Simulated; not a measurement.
# Au3Pr3In3, PBE: a self-consistent calculation at fixed positions

Program: an electronic-structure code (development build), plane waves with its own PAW datasets. The cell matches entry 1510195 of the Crystallography Open Database, at 1.037 times its volume per atom.

## Input

Lengths are in Å, energies in eV and positions fractional. Keys for the starting density, mixing and convergence are left out.

```yaml
crystal:
  lattice:
    - [7.79451888, 0.0, 0.0]
    - [-3.89725944, 6.75025581, 0.0]
    - [0.0, 0.0, 4.24649438]
  atoms:
    - { symbol: Au, position: [0.3333, 0.6667, 0.0] }
    - { symbol: Au, position: [0.6667, 0.3333, 0.0] }
    - { symbol: Au, position: [0.0, 0.0, 0.5] }
    - { symbol: Pr, position: [0.585, 0.0, 0.5] }
    - { symbol: Pr, position: [0.415, 0.415, 0.5] }
    - { symbol: Pr, position: [0.0, 0.585, 0.5] }
    - { symbol: In, position: [0.245, 0.0, 0.0] }
    - { symbol: In, position: [0.755, 0.755, 0.0] }
    - { symbol: In, position: [0.0, 0.245, 0.0] }
kpoints:
  mp_grid: { grid: [3, 3, 4], shift: [0.0, 0.0, 0.5] }
magnetization:
  spin_polarized: true
scf:
  occupations: { method: fermi_dirac }
hamiltonian:
  pseudopotentials: { kind: paw }
  xc: pbe
basis:
  ecutwfc: 420
```

## Result

- Free energy: -77051.7608 eV per cell, -8561.3068 eV per atom (its zero depends on the PAW datasets)
- Energy extrapolated to zero smearing: -77051.4540 eV per cell
- Valence electrons: 135
- k-points at the start of the run: 18 (the crystal's symmetry wasn't imposed)
- Spin: collinear
- Total spin moment of the cell: about 6.9 μB

Electrons near each atom are the smooth valence density's integral over a sphere (radii in Å: Au 1.40, Pr 1.40, In 1.40). The spheres may overlap, only waves up to 11 Å⁻¹ are summed, and the values aren't ionic charges. The spin moments are the program's own, from other spheres that don't overlap.

| Atom | Electrons | Spin moment, μB |
|---|---|---|
| Au 1 | 17.89 | 0.00 |
| Au 2 | 17.89 | 0.00 |
| Au 3 | 17.94 | 0.00 |
| Pr 4 | 10.41 | 2.18 |
| Pr 5 | 10.41 | 2.18 |
| Pr 6 | 10.41 | 2.18 |
| In 7 | 11.51 | -0.01 |
| In 8 | 11.52 | -0.01 |
| In 9 | 11.51 | -0.01 |

Long-wave Fourier components of the smooth valence density, as its integral over the cell times exp(-iG·r), in electrons:

| h k l | d, Å | Re | Im |
|---|---|---|---|
| 0 1 0 | 6.750 | 4.47 | 0.00 |
| 1 0 0 | 6.750 | 4.47 | 0.00 |
| 1 -1 0 | 6.750 | 4.45 | 0.00 |
| 0 0 1 | 4.247 | 19.2 | 0.00 |
| 1 1 0 | 3.897 | 24.4 | -3.39 |
| 1 -2 0 | 3.897 | 24.4 | -3.39 |
| 2 -1 0 | 3.897 | 24.4 | 3.39 |
| 0 1 1 | 3.594 | -12.6 | 0.00 |
| 0 1 -1 | 3.594 | -12.6 | 0.00 |
| 1 0 1 | 3.594 | -12.6 | 0.00 |
| 1 0 -1 | 3.594 | -12.6 | 0.00 |
| 1 -1 1 | 3.594 | -12.7 | 0.00 |
| 1 -1 -1 | 3.594 | -12.7 | 0.00 |
| 0 2 0 | 3.375 | 4.45 | 0.00 |

This state isn't known to be the ground state. An open f shell has many self-consistent states, and a run often ends in a higher one.
